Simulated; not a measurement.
# LaS, LDA with spin-orbit coupling: a self-consistent calculation at fixed positions

Program: an electronic-structure code (development build), plane waves with its own PAW datasets. The cell matches entry 1538732 of the Crystallography Open Database, at 0.962 times its volume per atom.

## Input

Lengths are in Å, energies in eV and positions fractional. Keys for the starting density, mixing and convergence are left out.

```yaml
crystal:
  lattice:
    - [0.0, 2.85642797, 2.85642797]
    - [2.85642797, 0.0, 2.85642797]
    - [2.85642797, 2.85642797, 0.0]
  atoms:
    - { symbol: La, position: [0.0, 0.0, 0.0] }
    - { symbol: S, position: [0.5, 0.5, 0.5] }
kpoints:
  mp_grid: { grid: [6, 6, 6], shift: [0.0, 0.0, 0.0] }
magnetization:
  noncollinear: true
  spin_orbit: true
scf:
  occupations: { method: fermi_dirac }
hamiltonian:
  pseudopotentials: { kind: paw_fr }
  xc: lda
basis:
  ecutwfc: 420
```

## Result

- Free energy: -6955.3856 eV per cell, -3477.6928 eV per atom (its zero depends on the PAW datasets)
- Energy extrapolated to zero smearing: -6955.3746 eV per cell
- Valence electrons: 17
- k-points at the start of the run: 16
- Spin: spinor wavefunctions, with every site's spin moment under 0.01 μB

Electrons near each atom are the smooth valence density's integral over a sphere (radii in Å: La 1.40, S 1.32). The spheres may overlap, only waves up to 11 Å⁻¹ are summed, and the values aren't ionic charges.

| Atom | Electrons |
|---|---|
| La 1 | 8.32 |
| S 2 | 5.50 |

Long-wave Fourier components of the smooth valence density, as its integral over the cell times exp(-iG·r), in electrons:

| h k l | d, Å | Re | Im |
|---|---|---|---|
| 1 1 1 | 3.298 | 1.59 | 0.00 |
| 0 0 1 | 3.298 | 1.59 | 0.00 |
| 0 1 0 | 3.298 | 1.59 | 0.00 |
| 1 0 0 | 3.298 | 1.59 | 0.00 |
| 0 1 1 | 2.856 | 6.11 | 0.00 |
| 1 0 1 | 2.856 | 6.11 | 0.00 |
| 1 1 0 | 2.856 | 6.11 | 0.00 |
| 1 1 2 | 2.020 | 2.32 | 0.00 |
| 1 2 1 | 2.020 | 2.32 | 0.00 |
| 1 -1 0 | 2.020 | 2.32 | 0.00 |
| 2 1 1 | 2.020 | 2.32 | 0.00 |
| 0 1 -1 | 2.020 | 2.32 | 0.00 |
| 1 0 -1 | 2.020 | 2.32 | 0.00 |
| 2 2 1 | 1.722 | 0.41 | 0.00 |

This state isn't known to be the ground state.
